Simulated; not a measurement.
# BeSe, r2SCAN: a self-consistent calculation at fixed positions

Program: an electronic-structure code (development build), plane waves with its own PAW datasets. The cell matches entry 9008837 of the Crystallography Open Database, at 1.046 times its volume per atom.

## Input

Lengths are in Å, energies in eV and positions fractional. Keys for the starting density, mixing and convergence are left out.

```yaml
crystal:
  lattice:
    - [0.0, 2.573591, 2.573591]
    - [2.573591, 0.0, 2.573591]
    - [2.573591, 2.573591, 0.0]
  atoms:
    - { symbol: Be, position: [0.0, 0.0, 0.0] }
    - { symbol: Se, position: [0.25, 0.25, 0.25], spin: 1.0 }
kpoints:
  mp_grid: { grid: [6, 6, 6], shift: [0.0, 0.0, 0.0] }
magnetization:
  spin_polarized: true
scf:
  occupations: { method: fermi_dirac, width: 0.0428 }
hamiltonian:
  pseudopotentials: { kind: paw }
  xc: r2scan
basis:
  ecutwfc: 500
total_charge: 1.0
```

## Result

- Free energy: -5579.0420 eV per cell, -2789.5210 eV per atom (its zero depends on the PAW datasets)
- Energy extrapolated to zero smearing: -5579.0359 eV per cell
- Valence electrons: 17
- k-points at the start of the run: 16
- Spin: collinear
- Total spin moment of the cell: about 0.1 μB

Electrons near each atom are the smooth valence density's integral over a sphere (radii in Å: Be 1.31, Se 1.40). The spheres may overlap, only waves up to 11 Å⁻¹ are summed, and the values aren't ionic charges. The spin moments are the program's own, from other spheres that don't overlap.

| Atom | Electrons | Spin moment, μB |
|---|---|---|
| Be 1 | 1.80 | 0.01 |
| Se 2 | 14.72 | 0.05 |

Long-wave Fourier components of the smooth valence density, as its integral over the cell times exp(-iG·r), in electrons:

| h k l | d, Å | Re | Im |
|---|---|---|---|
| 0 1 0 | 2.972 | 0.44 | -10.7 |
| 1 0 0 | 2.972 | 0.44 | -10.7 |
| 1 1 1 | 2.972 | 0.44 | 10.7 |
| 0 0 1 | 2.972 | 0.44 | -10.7 |
| 0 1 1 | 2.574 | -9.42 | 0.00 |
| 1 0 1 | 2.574 | -9.42 | 0.00 |
| 1 1 0 | 2.574 | -9.42 | 0.00 |
| 1 -1 0 | 1.820 | 7.04 | 0.00 |
| 1 2 1 | 1.820 | 7.04 | 0.00 |
| 2 1 1 | 1.820 | 7.04 | 0.00 |
| 0 1 -1 | 1.820 | 7.04 | 0.00 |
| 1 0 -1 | 1.820 | 7.04 | 0.00 |
| 1 1 2 | 1.820 | 7.04 | 0.00 |
| 0 2 1 | 1.552 | -0.10 | 5.85 |

This state isn't known to be the ground state.
